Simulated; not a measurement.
# Ru2S2Fe2O2, PBE +U: a self-consistent calculation at fixed positions

Program: an electronic-structure code (development build), plane waves with its own PAW datasets. The cell is a known structure type with other elements put in, at an estimated volume. It was generated, and needn't be a real material.

## Input

Lengths are in Å, energies in eV and positions fractional. Keys for the starting density, mixing and convergence are left out.

```yaml
crystal:
  lattice:
    - [3.8340656, 0.0, 0.0]
    - [0.0, 3.8340656, 0.0]
    - [0.0, 0.0, 8.67251672]
  atoms:
    - { symbol: Ru, position: [0.75, 0.25, 0.5], spin: 2.0 }
    - { symbol: Ru, position: [0.25, 0.75, 0.5], spin: 2.0 }
    - { symbol: S, position: [0.25, 0.25, 0.3442], spin: 0.0 }
    - { symbol: S, position: [0.75, 0.75, 0.6558], spin: 0.0 }
    - { symbol: Fe, position: [0.25, 0.75, 0.0], spin: 4.0 }
    - { symbol: Fe, position: [0.75, 0.25, 0.0], spin: -4.0 }
    - { symbol: O, position: [0.25, 0.25, 0.9256], spin: 0.0 }
    - { symbol: O, position: [0.75, 0.75, 0.0744], spin: 0.0 }
kpoints:
  mp_grid: { grid: [5, 5, 2], shift: [0.5, 0.5, 0.5] }
magnetization:
  spin_polarized: true
scf:
  occupations: { method: fermi_dirac }
hamiltonian:
  pseudopotentials: { kind: paw }
  xc: pbe
  hubbard:
    projectors: all-electron-ortho-atomic
    sites:
      - { species: Fe, l: d, u_eff: 2.77 }
      - { species: Ru, l: d, u_eff: 3.06 }
basis:
  ecutwfc: 420
```

## Result

- Free energy: -23648.7412 eV per cell, -2956.0926 eV per atom (its zero depends on the PAW datasets)
- Energy extrapolated to zero smearing: -23648.7144 eV per cell
- Valence electrons: 88
- k-points at the start of the run: 6
- Spin: collinear
- Total spin moment of the cell: about 0.0 μB

Electrons near each atom are the smooth valence density's integral over a sphere (radii in Å: Ru 1.40, S 1.32, Fe 1.40, O 0.95). The spheres may overlap, only waves up to 11 Å⁻¹ are summed, and the values aren't ionic charges. The spin moments are the program's own, from other spheres that don't overlap.

| Atom | Electrons | Spin moment, μB |
|---|---|---|
| Ru 1 | 15.49 | 0.00 |
| Ru 2 | 15.49 | 0.00 |
| S 3 | 5.56 | 0.00 |
| S 4 | 5.56 | 0.00 |
| Fe 5 | 15.66 | 3.25 |
| Fe 6 | 15.66 | -3.25 |
| O 7 | 5.70 | 0.00 |
| O 8 | 5.70 | 0.00 |

Long-wave Fourier components of the smooth valence density, as its integral over the cell times exp(-iG·r), in electrons:

| h k l | d, Å | Re | Im |
|---|---|---|---|
| 0 0 1 | 8.672 | 4.76 | 0.00 |
| 0 0 2 | 4.336 | 54.3 | 0.00 |
| 0 1 1 | 3.507 | -0.81 | 0.00 |
| 0 1 -1 | 3.507 | 0.81 | 0.00 |
| 1 0 1 | 3.507 | -0.81 | 0.00 |
| 1 0 -1 | 3.507 | 0.81 | 0.00 |
| 0 0 3 | 2.891 | 9.41 | 0.00 |
| 0 1 2 | 2.872 | 11.4 | 0.00 |
| 0 1 -2 | 2.872 | -11.4 | 0.00 |
| 1 0 2 | 2.872 | 11.4 | 0.00 |
| 1 0 -2 | 2.872 | -11.4 | 0.00 |
| 1 1 0 | 2.711 | 26.3 | 0.00 |
| 1 -1 0 | 2.711 | -26.3 | 0.00 |
| 1 1 1 | 2.588 | -0.95 | 0.00 |

This state isn't known to be the ground state.
